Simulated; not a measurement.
# OH2, r2SCAN: a self-consistent calculation at fixed positions

Program: an electronic-structure code (development build), plane waves with its own PAW datasets. The system is an isolated atom, molecule or cluster in a periodic box.

## Input

Lengths are in Å, energies in eV and positions fractional. Keys for the starting density, mixing and convergence are left out.

```yaml
crystal:
  lattice:
    - [12.192609, 0.0, 0.0]
    - [0.0, 12.41022, 0.0]
    - [0.0, 0.0, 12.583563]
  atoms:
    - { symbol: O, position: [0.497295679, 0.538459778, 0.473472668] }
    - { symbol: H, position: [0.530222311, 0.461540222, 0.455182313] }
    - { symbol: H, position: [0.469777689, 0.530436627, 0.544817687] }
kpoints:
  mp_grid: { grid: [1, 1, 1], shift: [0.0, 0.0, 0.0] }
magnetization:
  spin_polarized: false
scf:
  occupations: { method: fermi_dirac, width: 0.0708 }
  lower_state_search: "off"
hamiltonian:
  pseudopotentials: { kind: paw }
  xc: r2scan
basis:
  ecutwfc: 500
```

## Result

- Free energy: -600.1581 eV per cell, -200.0527 eV per atom (its zero depends on the PAW datasets)
- Energy extrapolated to zero smearing: -600.1581 eV per cell
- Valence electrons: 8
- k-points at the start of the run: 1
- Spin: not polarised

Electrons near each atom are the smooth valence density's integral over a sphere (radii in Å: O 0.95, H 0.66). The spheres may overlap, only waves up to 11 Å⁻¹ are summed, and the values aren't ionic charges.

| Atom | Electrons |
|---|---|
| O 1 | 5.89 |
| H 2 | 0.84 |
| H 3 | 1.06 |

Long-wave Fourier components of the smooth valence density, as its integral over the cell times exp(-iG·r), in electrons:

| h k l | d, Å | Re | Im |
|---|---|---|---|
| 0 0 1 | 12.584 | -7.68 | -1.08 |
| 0 1 0 | 12.410 | -7.60 | 1.51 |
| 1 0 0 | 12.193 | -7.77 | -0.11 |
| 0 1 1 | 8.836 | 7.49 | -0.44 |
| 0 1 -1 | 8.836 | 7.12 | -2.48 |
| 1 0 1 | 8.756 | 7.50 | 1.15 |
| 1 0 -1 | 8.756 | 7.44 | -0.95 |
| 1 1 0 | 8.697 | 7.45 | -1.37 |
| 1 -1 0 | 8.697 | 7.33 | 1.58 |
| 1 1 1 | 7.155 | -7.36 | 0.32 |
| 1 1 -1 | 7.155 | -6.95 | 2.32 |
| 1 -1 1 | 7.155 | -6.89 | -2.51 |
| 1 -1 -1 | 7.155 | -7.20 | -0.54 |
| 0 0 2 | 6.292 | 6.81 | 1.98 |

This state isn't known to be the ground state.
